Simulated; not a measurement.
# Bi4K2Be4, r2SCAN: a self-consistent calculation at fixed positions

Program: an electronic-structure code (development build), plane waves with its own PAW datasets. The cell is a known structure type with other elements put in, at an estimated volume, with no exact symmetry. It was generated, and needn't be a real material.

## Input

Lengths are in Å, energies in eV and positions fractional. Keys for the starting density, mixing and convergence are left out.

```yaml
crystal:
  lattice:
    - [4.71234188, -0.08330996, 0.0680139]
    - [-0.08330996, 4.77236223, -0.14060853]
    - [0.1678343, -0.34697293, 11.72485385]
  atoms:
    - { symbol: Bi, position: [0.168819, 0.252821, 0.358271] }
    - { symbol: Bi, position: [0.815504, 0.754565, 0.65345] }
    - { symbol: K, position: [0.241086, 0.200005, 0.74418] }
    - { symbol: K, position: [0.762797, 0.730489, 0.238712] }
    - { symbol: Be, position: [0.280719, 0.234699, 0.117485] }
    - { symbol: Be, position: [0.684443, 0.728585, 0.886258] }
    - { symbol: Bi, position: [0.743387, 0.229339, 0.018941] }
    - { symbol: Bi, position: [0.274093, 0.829691, 0.984257] }
    - { symbol: Be, position: [0.740525, 0.229526, 0.491718] }
    - { symbol: Be, position: [0.279169, 0.765228, 0.484226] }
kpoints:
  mp_grid: { grid: [4, 4, 2], shift: [0.0, 0.5, 0.0] }
magnetization:
  spin_polarized: false
scf:
  occupations: { method: fermi_dirac }
  lower_state_search: "off"
hamiltonian:
  pseudopotentials: { kind: paw }
  xc: r2scan
basis:
  ecutwfc: 500
```

## Result

- Free energy: -53098.5428 eV per cell, -5309.8543 eV per atom (its zero depends on the PAW datasets)
- Energy extrapolated to zero smearing: -53098.5023 eV per cell
- Valence electrons: 86
- k-points at the start of the run: 16
- Spin: not polarised

Electrons near each atom are the smooth valence density's integral over a sphere (radii in Å: Bi 1.40, K 1.40, Be 1.31). The spheres may overlap, only waves up to 11 Å⁻¹ are summed, and the values aren't ionic charges.

| Atom | Electrons |
|---|---|
| Bi 1 | 12.93 |
| Bi 2 | 12.88 |
| K 3 | 7.88 |
| K 4 | 7.86 |
| Be 5 | 1.70 |
| Be 6 | 1.67 |
| Bi 7 | 13.00 |
| Bi 8 | 13.10 |
| Be 9 | 1.27 |
| Be 10 | 1.20 |

Long-wave Fourier components of the smooth valence density, as its integral over the cell times exp(-iG·r), in electrons:

| h k l | d, Å | Re | Im |
|---|---|---|---|
| 0 0 1 | 11.706 | 10.7 | 0.08 |
| 0 0 2 | 5.853 | 5.69 | -1.24 |
| 0 1 0 | 4.764 | 8.50 | -1.03 |
| 1 0 0 | 4.709 | 7.81 | 0.54 |
| 0 1 -1 | 4.505 | 14.7 | -3.31 |
| 1 0 1 | 4.410 | -9.82 | 0.03 |
| 1 0 -1 | 4.328 | -6.45 | 1.90 |
| 0 1 1 | 4.325 | -2.15 | 3.52 |
| 0 0 3 | 3.902 | 34.4 | -3.07 |
| 0 1 -2 | 3.805 | -8.73 | -2.57 |
| 1 0 2 | 3.719 | 14.4 | -0.70 |
| 1 0 -2 | 3.621 | -24.4 | -1.72 |
| 0 1 2 | 3.594 | 17.6 | -2.42 |
| 1 -1 0 | 3.407 | 9.57 | -3.57 |

This state isn't known to be the ground state.
